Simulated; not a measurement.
# K2TlBiS4, LDA: a self-consistent calculation at fixed positions

Program: an electronic-structure code (development build), plane waves with its own PAW datasets. The cell is a crystal's, with a point defect. It was generated, and needn't be a real material.

## Input

Lengths are in Å, energies in eV and positions fractional. Keys for the starting density, mixing and convergence are left out.

```yaml
crystal:
  lattice:
    - [6.137012, 3.557078, -0.023712]
    - [-2.048183, 3.56143, -0.025384]
    - [-2.045421, 1.135971, 7.349624]
  atoms:
    - { symbol: K, position: [0.011117, 0.003267, 0.969569] }
    - { symbol: K, position: [0.517846, 0.42781, 0.996665] }
    - { symbol: Tl, position: [0.263575, 0.301577, 0.496725] }
    - { symbol: Bi, position: [0.752313, 0.716081, 0.503886] }
    - { symbol: S, position: [0.113462, 0.646069, 0.703313] }
    - { symbol: S, position: [0.611539, 0.133895, 0.699186] }
    - { symbol: S, position: [0.406916, 0.829256, 0.281524] }
    - { symbol: S, position: [0.875261, 0.369274, 0.291306] }
kpoints:
  mp_grid: { grid: [3, 5, 3], shift: [0.0, 0.0, 0.0] }
magnetization:
  spin_polarized: false
scf:
  occupations: { method: fermi_dirac, width: 0.0111 }
  lower_state_search: "off"
hamiltonian:
  pseudopotentials: { kind: paw }
  xc: lda
basis:
  ecutwfc: 420
```

## Result

- Free energy: -29708.3076 eV per cell, -3713.5384 eV per atom (its zero depends on the PAW datasets)
- Energy extrapolated to zero smearing: -29708.3076 eV per cell
- Valence electrons: 70
- k-points at the start of the run: 23
- Spin: not polarised

Electrons near each atom are the smooth valence density's integral over a sphere (radii in Å: K 1.40, Tl 1.40, Bi 1.40, S 1.32). The spheres may overlap, only waves up to 11 Å⁻¹ are summed, and the values aren't ionic charges.

| Atom | Electrons |
|---|---|
| K 1 | 7.85 |
| K 2 | 7.86 |
| Tl 3 | 11.14 |
| Bi 4 | 12.71 |
| S 5 | 5.22 |
| S 6 | 5.26 |
| S 7 | 5.20 |
| S 8 | 5.20 |

Long-wave Fourier components of the smooth valence density, as its integral over the cell times exp(-iG·r), in electrons:

| h k l | d, Å | Re | Im |
|---|---|---|---|
| 0 0 1 | 7.358 | -14.5 | 1.51 |
| 1 0 0 | 6.996 | -1.44 | 2.77 |
| 1 0 -1 | 5.548 | 0.27 | -3.52 |
| 1 0 1 | 4.698 | 0.86 | 0.23 |
| 0 1 0 | 3.970 | -4.83 | -0.62 |
| 0 1 1 | 3.944 | 5.59 | -2.24 |
| 0 0 2 | 3.679 | 16.9 | 1.39 |
| 1 1 0 | 3.522 | -4.60 | 2.80 |
| 1 0 -2 | 3.503 | -1.01 | -0.88 |
| 1 -1 -1 | 3.501 | -5.65 | -4.23 |
| 2 0 0 | 3.498 | -3.28 | -0.68 |
| 1 -1 0 | 3.387 | 14.1 | -2.91 |
| 2 0 -1 | 3.383 | 14.5 | -3.90 |
| 1 1 1 | 3.374 | 14.2 | 0.38 |

This state isn't known to be the ground state.
